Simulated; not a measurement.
# LuZn5, r2SCAN with spin-orbit coupling: a self-consistent calculation at fixed positions

Program: an electronic-structure code (development build), plane waves with its own PAW datasets. The cell is a known structure type with other elements put in, at an estimated volume. It was generated, and needn't be a real material.

## Input

Lengths are in Å, energies in eV and positions fractional. Keys for the starting density, mixing and convergence are left out.

```yaml
crystal:
  lattice:
    - [2.657578, 4.603055, 0.0]
    - [-2.657578, 4.603055, 0.0]
    - [0.0, 0.0, 4.12842]
  atoms:
    - { symbol: Lu, position: [0.0, 0.0, 0.0] }
    - { symbol: Zn, position: [0.3333, 0.3334, 0.0] }
    - { symbol: Zn, position: [0.6666, 0.6667, 0.0] }
    - { symbol: Zn, position: [0.5, 0.5, 0.5] }
    - { symbol: Zn, position: [0.5, 0.0, 0.5] }
    - { symbol: Zn, position: [0.0, 0.5, 0.5] }
kpoints:
  mp_grid: { grid: [4, 4, 4], shift: [0.0, 0.0, 0.0] }
magnetization:
  noncollinear: true
  spin_orbit: true
scf:
  occupations: { method: fermi_dirac }
hamiltonian:
  pseudopotentials: { kind: paw_fr }
  xc: r2scan
basis:
  ecutwfc: 500
```

## Result

- Free energy: -31337.6576 eV per cell, -5222.9429 eV per atom (its zero depends on the PAW datasets)
- Energy extrapolated to zero smearing: -31337.6251 eV per cell
- Valence electrons: 85
- k-points at the start of the run: 21
- Spin: spinor wavefunctions, with every site's spin moment under 0.01 μB

Electrons near each atom are the smooth valence density's integral over a sphere (radii in Å: Lu 1.40, Zn 1.40). The spheres may overlap, only waves up to 11 Å⁻¹ are summed, and the values aren't ionic charges.

| Atom | Electrons |
|---|---|
| Lu 1 | 22.68 |
| Zn 2 | 11.51 |
| Zn 3 | 11.51 |
| Zn 4 | 11.49 |
| Zn 5 | 11.49 |
| Zn 6 | 11.49 |

Long-wave Fourier components of the smooth valence density, as the integral over the cell of the density times exp(-iG·r), in electrons:

| h k l | d, Å | Re | Im |
|---|---|---|---|
| 0 1 0 | 4.603 | 0.46 | 0.00 |
| 1 0 0 | 4.603 | 0.46 | 0.00 |
| 1 1 0 | 4.603 | 0.46 | 0.00 |
| 0 0 1 | 4.128 | 10.1 | 0.00 |
| 0 1 1 | 3.073 | 17.3 | 0.00 |
| 0 1 -1 | 3.073 | 17.3 | 0.00 |
| 1 0 1 | 3.073 | 17.3 | 0.00 |
| 1 0 -1 | 3.073 | 17.3 | 0.00 |
| 1 1 1 | 3.073 | 17.3 | 0.00 |
| 1 1 -1 | 3.073 | 17.3 | 0.00 |
| 1 -1 0 | 2.658 | 23.7 | 0.01 |
| 1 2 0 | 2.658 | 23.7 | 0.00 |
| 2 1 0 | 2.658 | 23.7 | 0.00 |
| 0 2 0 | 2.301 | 28.5 | 0.00 |

This state isn't known to be the ground state.
